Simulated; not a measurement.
# V2Sb2, HSE06: a self-consistent calculation at fixed positions

Program: an electronic-structure code (development build), plane waves with its own PAW datasets. The cell is a known structure type with other elements put in, at an estimated volume. It was generated, and needn't be a real material.

## Input

Lengths are in Å, energies in eV and positions fractional. Keys for the starting density, mixing and convergence are left out.

```yaml
crystal:
  lattice:
    - [2.09372337, 3.62643205, 0.0]
    - [-2.09372337, 3.62643205, 0.0]
    - [0.0, 0.0, 5.29103515]
  atoms:
    - { symbol: V, position: [0.0, 0.0, 0.0], spin: 2.0 }
    - { symbol: V, position: [0.0, 0.0, 0.5], spin: -2.0 }
    - { symbol: Sb, position: [0.33333, 0.33334, 0.25], spin: 0.0 }
    - { symbol: Sb, position: [0.66666, 0.66667, 0.75], spin: 0.0 }
kpoints:
  mp_grid: { grid: [5, 5, 4], shift: [0, 0, 0] }
magnetization:
  spin_polarized: true
scf:
  occupations: { method: fermi_dirac, width: 0.0217 }
hamiltonian:
  pseudopotentials: { kind: paw }
  xc: hse06
basis:
  ecutwfc: 420
```

## Result

- Free energy: -18800.6233 eV per cell, -4700.1558 eV per atom (its zero depends on the PAW datasets)
- Energy extrapolated to zero smearing: -18800.6228 eV per cell
- Valence electrons: 56
- k-points at the start of the run: 17
- Spin: collinear
- Total spin moment of the cell: about -0.8 μB

Electrons near each atom are the smooth valence density's integral over a sphere (radii in Å: V 1.40, Sb 1.40). The spheres may overlap, only waves up to 11 Å⁻¹ are summed, and the values aren't ionic charges. The spin moments are the program's own, from other spheres that don't overlap.

| Atom | Electrons | Spin moment, μB |
|---|---|---|
| V 1 | 12.19 | 1.71 |
| V 2 | 12.26 | -2.24 |
| Sb 3 | 13.33 | -0.01 |
| Sb 4 | 13.33 | -0.01 |

Long-wave Fourier components of the smooth valence density, as its integral over the cell times exp(-iG·r), in electrons:

| h k l | d, Å | Re | Im |
|---|---|---|---|
| 0 0 1 | 5.291 | -0.05 | 0.00 |
| 0 1 0 | 3.626 | 8.62 | 0.00 |
| 1 0 0 | 3.626 | 8.61 | 0.00 |
| 1 1 0 | 3.626 | 8.61 | 0.00 |
| 0 1 1 | 2.991 | -15.3 | 0.00 |
| 0 1 -1 | 2.991 | 15.2 | 0.00 |
| 1 0 1 | 2.991 | -15.4 | 0.00 |
| 1 0 -1 | 2.991 | 15.3 | 0.00 |
| 1 1 1 | 2.991 | 15.3 | 0.00 |
| 1 1 -1 | 2.991 | -15.4 | 0.00 |
| 0 0 2 | 2.646 | -1.06 | 0.00 |
| 0 1 2 | 2.137 | 18.6 | 0.00 |
| 0 1 -2 | 2.137 | 18.4 | 0.00 |
| 1 0 2 | 2.137 | 18.5 | 0.00 |

This state isn't known to be the ground state.
